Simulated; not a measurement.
# Li2F2Fe2Sb2, r2SCAN +U: a self-consistent calculation at fixed positions

Program: an electronic-structure code (development build), plane waves with its own PAW datasets. The cell is a known structure type with other elements put in, at an estimated volume. It was generated, and needn't be a real material.

## Input

Lengths are in Å, energies in eV and positions fractional. Keys for the starting density, mixing and convergence are left out.

```yaml
crystal:
  lattice:
    - [3.86324029, 0.0, 0.0]
    - [0.0, 3.86324029, 0.0]
    - [0.0, 0.0, 8.51178464]
  atoms:
    - { symbol: Li, position: [0.75, 0.75, 0.35079] }
    - { symbol: Li, position: [0.25, 0.25, 0.64921] }
    - { symbol: F, position: [0.25, 0.75, 0.5] }
    - { symbol: F, position: [0.75, 0.25, 0.5] }
    - { symbol: Fe, position: [0.25, 0.75, 0.0] }
    - { symbol: Fe, position: [0.75, 0.25, 0.0] }
    - { symbol: Sb, position: [0.25, 0.25, 0.16604] }
    - { symbol: Sb, position: [0.75, 0.75, 0.83396] }
  symmetry: { detect: false, time_reversal: true }
kpoints:
  mp_grid: { grid: [5, 5, 2], shift: [0.5, 0.5, 0.0] }
magnetization:
  spin_polarized: true
scf:
  occupations: { method: fermi_dirac, width: 0.0286 }
  lower_state_search: "off"
hamiltonian:
  pseudopotentials: { kind: paw }
  xc: r2scan
  hubbard:
    projectors: all-electron-ortho-atomic
    sites: [{ species: Fe, l: d, u: 6.41, j: 0.47 }]
basis:
  ecutwfc: 500
```

## Result

- Free energy: -23994.7464 eV per cell, -2999.3433 eV per atom (its zero depends on the PAW datasets)
- Energy extrapolated to zero smearing: -23994.7452 eV per cell
- Valence electrons: 82
- k-points at the start of the run: 26
- Spin: collinear
- Total spin moment of the cell: about 4.9 μB

Electrons near each atom are the smooth valence density's integral over a sphere (radii in Å: Li 1.40, F 0.96, Fe 1.40, Sb 1.40). The spheres may overlap, only waves up to 11 Å⁻¹ are summed, and the values aren't ionic charges. The spin moments are the program's own, from other spheres that don't overlap.

| Atom | Electrons | Spin moment, μB |
|---|---|---|
| Li 1 | 2.47 | 0.00 |
| Li 2 | 2.47 | 0.00 |
| F 3 | 6.66 | -0.06 |
| F 4 | 6.66 | -0.06 |
| Fe 5 | 16.14 | 2.67 |
| Fe 6 | 16.14 | 2.67 |
| Sb 7 | 13.50 | -0.12 |
| Sb 8 | 13.50 | -0.12 |

Long-wave Fourier components of the smooth valence density, as its integral over the cell times exp(-iG·r), in electrons:

| h k l | d, Å | Re | Im |
|---|---|---|---|
| 0 0 1 | 8.512 | 27.2 | 0.00 |
| 0 0 2 | 4.256 | 27.4 | 0.00 |
| 0 1 1 | 3.518 | -14.1 | 0.00 |
| 0 1 -1 | 3.518 | 14.2 | 0.00 |
| 1 0 1 | 3.518 | -14.1 | 0.00 |
| 1 0 -1 | 3.518 | 14.1 | 0.00 |
| 0 1 2 | 2.861 | -18.2 | 0.00 |
| 0 1 -2 | 2.861 | 18.4 | 0.00 |
| 1 0 2 | 2.861 | -18.2 | 0.00 |
| 1 0 -2 | 2.861 | 18.2 | 0.00 |
| 0 0 3 | 2.837 | -2.36 | 0.00 |
| 1 1 0 | 2.732 | 12.4 | 0.00 |
| 1 -1 0 | 2.732 | -12.4 | 0.00 |
| 1 1 1 | 2.601 | 4.95 | 0.00 |

This state isn't known to be the ground state.
